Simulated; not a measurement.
# Te4K4Na3Be, r2SCAN: a self-consistent calculation at fixed positions

Program: an electronic-structure code (development build), plane waves with its own PAW datasets. The cell is a crystal's, with a point defect. It was generated, and needn't be a real material.

## Input

Lengths are in Å, energies in eV and positions fractional. Keys for the starting density, mixing and convergence are left out.

```yaml
crystal:
  lattice:
    - [8.436686, -0.015892, -0.167601]
    - [-0.009575, 5.180754, -0.091016]
    - [-0.182235, -0.164251, 9.16361]
  atoms:
    - { symbol: Te, position: [0.272006, 0.29821, 0.888001] }
    - { symbol: Te, position: [0.222122, 0.720811, 0.371703] }
    - { symbol: Te, position: [0.810283, 0.228863, 0.642919] }
    - { symbol: Te, position: [0.724403, 0.726387, 0.087189] }
    - { symbol: K, position: [0.010181, 0.324629, 0.173424] }
    - { symbol: K, position: [0.49636, 0.77846, 0.690817] }
    - { symbol: K, position: [0.536777, 0.224095, 0.32817] }
    - { symbol: K, position: [0.980393, 0.722001, 0.80552] }
    - { symbol: Na, position: [0.15733, 0.281672, 0.580057] }
    - { symbol: Be, position: [0.363439, 0.781026, 0.077756] }
    - { symbol: Na, position: [0.656439, 0.192999, 0.906202] }
    - { symbol: Na, position: [0.850798, 0.772222, 0.421996] }
kpoints:
  mp_grid: { grid: [2, 4, 2], shift: [0.0, 0.0, 0.0] }
magnetization:
  spin_polarized: false
scf:
  occupations: { method: fermi_dirac }
  lower_state_search: "off"
hamiltonian:
  pseudopotentials: { kind: paw }
  xc: r2scan
basis:
  ecutwfc: 500
```

## Result

- Free energy: -38717.9520 eV per cell, -3226.4960 eV per atom (its zero depends on the PAW datasets)
- Energy extrapolated to zero smearing: -38717.9046 eV per cell
- Valence electrons: 129
- k-points at the start of the run: 12
- Spin: not polarised

Electrons near each atom are the smooth valence density's integral over a sphere (radii in Å: Te 1.40, K 1.40, Na 1.40, Be 1.31). The spheres may overlap, only waves up to 11 Å⁻¹ are summed, and the values aren't ionic charges.

| Atom | Electrons |
|---|---|
| Te 1 | 14.12 |
| Te 2 | 14.14 |
| Te 3 | 14.23 |
| Te 4 | 14.16 |
| K 5 | 7.85 |
| K 6 | 7.82 |
| K 7 | 7.81 |
| K 8 | 7.87 |
| Na 9 | 8.29 |
| Be 10 | 1.10 |
| Na 11 | 8.31 |
| Na 12 | 8.22 |

Long-wave Fourier components of the smooth valence density, as its integral over the cell times exp(-iG·r), in electrons:

| h k l | d, Å | Re | Im |
|---|---|---|---|
| 0 0 1 | 9.154 | -2.04 | 7.75 |
| 1 0 0 | 8.432 | 7.75 | 6.72 |
| 1 0 -1 | 6.329 | -7.35 | 6.98 |
| 1 0 1 | 6.082 | -10.4 | 6.70 |
| 0 1 0 | 5.178 | -6.06 | -5.10 |
| 0 1 -1 | 4.577 | -25.1 | -7.54 |
| 0 0 2 | 4.577 | -1.30 | 7.34 |
| 0 1 1 | 4.440 | 17.2 | -0.89 |
| 1 -1 0 | 4.422 | -1.63 | 8.67 |
| 1 1 0 | 4.403 | -12.5 | 11.3 |
| 2 0 0 | 4.216 | -26.8 | -3.86 |
| 1 0 -2 | 4.091 | -25.9 | 9.62 |
| 1 1 -1 | 4.050 | -20.9 | -0.41 |
| 1 -1 1 | 3.997 | 8.32 | -3.15 |

This state isn't known to be the ground state.
